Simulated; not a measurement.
# Lu2Si2Al, PBEsol: a self-consistent calculation at fixed positions

Program: an electronic-structure code (development build), plane waves with its own PAW datasets. The cell is strained, with displaced atoms. It was generated, and needn't be a real material.

## Input

Lengths are in Å, energies in eV and positions fractional. Keys for the starting density, mixing and convergence are left out.

```yaml
crystal:
  lattice:
    - [-0.074608, 0.161093, 4.067881]
    - [4.155506, -2.723411, 1.841487]
    - [4.269821, 2.782431, -1.998424]
  atoms:
    - { symbol: Lu, position: [0.494418, 0.689479, 0.721742] }
    - { symbol: Lu, position: [0.537944, 0.261355, 0.263773] }
    - { symbol: Si, position: [0.746162, 0.732305, 0.262544] }
    - { symbol: Si, position: [0.166834, 0.259455, 0.68933] }
    - { symbol: Al, position: [0.02097, 0.996686, 0.03911] }
kpoints:
  mp_grid: { grid: [5, 4, 4], shift: [0.5, 0.0, 0.5] }
magnetization:
  spin_polarized: false
scf:
  occupations: { method: fermi_dirac }
  lower_state_search: "off"
hamiltonian:
  pseudopotentials: { kind: paw }
  xc: pbesol
basis:
  ecutwfc: 420
```

## Result

- Free energy: -30993.2825 eV per cell, -6198.6565 eV per atom (its zero depends on the PAW datasets)
- Energy extrapolated to zero smearing: -30993.2449 eV per cell
- Valence electrons: 61
- k-points at the start of the run: 40
- Spin: not polarised

Electrons near each atom are the smooth valence density's integral over a sphere (radii in Å: Lu 1.40, Si 1.40, Al 1.40). The spheres may overlap, only waves up to 11 Å⁻¹ are summed, and the values aren't ionic charges.

| Atom | Electrons |
|---|---|
| Lu 1 | 22.93 |
| Lu 2 | 23.05 |
| Si 3 | 3.58 |
| Si 4 | 3.44 |
| Al 5 | 2.31 |

Long-wave Fourier components of the smooth valence density, as its integral over the cell times exp(-iG·r), in electrons:

| h k l | d, Å | Re | Im |
|---|---|---|---|
| 0 0 1 | 4.729 | -5.07 | -0.85 |
| 0 1 0 | 4.659 | -8.09 | -1.46 |
| 0 1 1 | 4.210 | -31.6 | -7.09 |
| 1 0 -1 | 3.709 | -2.74 | -0.32 |
| 1 1 0 | 3.601 | 11.2 | -0.41 |
| 1 0 0 | 3.428 | -34.9 | 3.84 |
| 1 1 -1 | 3.177 | -33.7 | -0.15 |
| 0 1 -1 | 2.826 | 31.3 | 3.96 |
| 1 -1 -1 | 2.688 | 30.2 | -9.23 |
| 1 1 1 | 2.630 | 28.3 | 2.90 |
| 1 0 -2 | 2.585 | 30.8 | -5.86 |
| 0 1 2 | 2.530 | 13.7 | 3.27 |
| 0 2 1 | 2.498 | 15.9 | 5.76 |
| 1 2 0 | 2.490 | 24.6 | 5.12 |

This state isn't known to be the ground state.
